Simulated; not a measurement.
# Mn12Th, r2SCAN: a self-consistent calculation at fixed positions

Program: an electronic-structure code (development build), plane waves with its own PAW datasets. The cell is disordered. It was generated, and needn't be a real material.

## Input

Lengths are in Å, energies in eV and positions fractional. Keys for the starting density, mixing and convergence are left out.

```yaml
crystal:
  lattice:
    - [5.236137, 0.15006, 0.742431]
    - [0.578203, 6.21142, 0.833445]
    - [0.454325, 0.462832, 6.643175]
  atoms:
    - { symbol: Mn, position: [0.232203, 0.185751, 0.565282] }
    - { symbol: Mn, position: [0.801614, 0.304184, 0.465787] }
    - { symbol: Mn, position: [0.224235, 0.945163, 0.90756] }
    - { symbol: Mn, position: [0.269589, 0.406113, 0.822332] }
    - { symbol: Th, position: [0.797986, 0.23086, 0.055333] }
    - { symbol: Mn, position: [0.678039, 0.005582, 0.762486] }
    - { symbol: Mn, position: [0.813255, 0.733675, 0.313964] }
    - { symbol: Mn, position: [0.40176, 0.555404, 0.443993] }
    - { symbol: Mn, position: [0.272661, 0.156858, 0.198813] }
    - { symbol: Mn, position: [0.679981, 0.583311, 0.694036] }
    - { symbol: Mn, position: [0.911179, 0.676661, 0.946686] }
    - { symbol: Mn, position: [0.413785, 0.591431, 0.066588] }
    - { symbol: Mn, position: [0.061342, 0.840029, 0.550487] }
kpoints:
  mp_grid: { grid: [4, 3, 3], shift: [0.5, 0.5, 0.5] }
magnetization:
  spin_polarized: false
scf:
  occupations: { method: fermi_dirac }
  lower_state_search: "off"
hamiltonian:
  pseudopotentials: { kind: paw }
  xc: r2scan
basis:
  ecutwfc: 500
```

## Result

- Free energy: -60072.6074 eV per cell, -4620.9698 eV per atom (its zero depends on the PAW datasets)
- Energy extrapolated to zero smearing: -60072.1678 eV per cell
- Valence electrons: 192
- k-points at the start of the run: 18
- Spin: not polarised

Electrons near each atom are the smooth valence density's integral over a sphere (radii in Å: Mn 1.40, Th 1.40). The spheres may overlap, only waves up to 11 Å⁻¹ are summed, and the values aren't ionic charges.

| Atom | Electrons |
|---|---|
| Mn 1 | 14.57 |
| Mn 2 | 14.49 |
| Mn 3 | 14.61 |
| Mn 4 | 14.65 |
| Th 5 | 8.76 |
| Mn 6 | 14.50 |
| Mn 7 | 14.33 |
| Mn 8 | 14.63 |
| Mn 9 | 14.42 |
| Mn 10 | 14.63 |
| Mn 11 | 14.72 |
| Mn 12 | 14.51 |
| Mn 13 | 14.48 |

Long-wave Fourier components of the smooth valence density, as its integral over the cell times exp(-iG·r), in electrons:

| h k l | d, Å | Re | Im |
|---|---|---|---|
| 0 0 1 | 6.417 | -4.95 | 18.7 |
| 0 1 0 | 6.128 | -11.7 | 7.03 |
| 1 0 0 | 5.149 | 1.75 | -8.53 |
| 0 1 1 | 4.904 | -0.27 | 13.6 |
| 1 0 1 | 4.440 | -5.66 | -9.14 |
| 1 1 0 | 4.149 | 0.51 | -0.91 |
| 0 1 -1 | 4.074 | 5.44 | 3.54 |
| 1 1 1 | 4.023 | -17.6 | 1.52 |
| 1 -1 0 | 3.764 | 38.3 | -16.7 |
| 1 0 -1 | 3.694 | -2.99 | -10.3 |
| 1 -1 1 | 3.280 | -9.48 | -0.61 |
| 1 -1 -1 | 3.213 | -6.88 | 5.63 |
| 0 0 2 | 3.208 | 15.9 | 7.56 |
| 1 1 -1 | 3.116 | -2.21 | 8.17 |

This state isn't known to be the ground state.
